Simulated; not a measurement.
# YbPt, PBE0: a self-consistent calculation at fixed positions

Program: an electronic-structure code (development build), plane waves with its own PAW datasets. The cell is a known structure type with other elements put in, at an estimated volume. It was generated, and needn't be a real material.

## Input

Lengths are in Å, energies in eV and positions fractional. Keys for the starting density, mixing and convergence are left out.

```yaml
crystal:
  lattice:
    - [0.0, 2.623541, 2.623541]
    - [2.623541, 0.0, 2.623541]
    - [2.623541, 2.623541, 0.0]
  atoms:
    - { symbol: Yb, position: [0.0, 0.0, 0.0] }
    - { symbol: Pt, position: [0.5, 0.5, 0.5] }
kpoints:
  mp_grid: { grid: [4, 4, 4], shift: [0, 0, 0] }
magnetization:
  spin_polarized: false
scf:
  occupations: { method: fermi_dirac }
hamiltonian:
  pseudopotentials: { kind: paw }
  xc: pbe0
basis:
  ecutwfc: 420
```

## Result

The hybrid ran on the mesh above. Its free energy and density were then corrected to a 6×6×6 mesh, by adding the change that a PBE run showed between the two meshes.

- Free energy: -26314.2967 eV per cell, -13157.1484 eV per atom (its zero depends on the PAW datasets)
- Valence electrons: 42
- k-points at the start of the run: 8
- Spin: not polarised

Electrons near each atom are the smooth valence density's integral over a sphere (radii in Å: Yb 1.40, Pt 1.40). The spheres may overlap, only waves up to 11 Å⁻¹ are summed, and the values aren't ionic charges.

| Atom | Electrons |
|---|---|
| Yb 1 | 22.69 |
| Pt 2 | 17.41 |

Long-wave Fourier components of the smooth valence density, as the integral over the cell of the density times exp(-iG·r), in electrons:

| h k l | d, Å | Re | Im |
|---|---|---|---|
| 0 0 1 | 3.029 | 5.59 | 0.00 |
| 0 1 0 | 3.029 | 5.59 | 0.00 |
| 1 0 0 | 3.029 | 5.59 | 0.00 |
| 1 1 1 | 3.029 | 5.59 | 0.00 |
| 0 1 1 | 2.623 | 24.7 | 0.00 |
| 1 0 1 | 2.623 | 24.7 | 0.00 |
| 1 1 0 | 2.623 | 24.7 | 0.00 |
| 0 1 -1 | 1.855 | 16.5 | 0.00 |
| 1 0 -1 | 1.855 | 16.5 | 0.00 |
| 1 1 2 | 1.855 | 16.5 | 0.00 |
| 1 2 1 | 1.855 | 16.5 | 0.00 |
| 1 -1 0 | 1.855 | 16.5 | 0.00 |
| 2 1 1 | 1.855 | 16.5 | 0.00 |
| 0 1 2 | 1.582 | 4.93 | 0.00 |

This state isn't known to be the ground state.
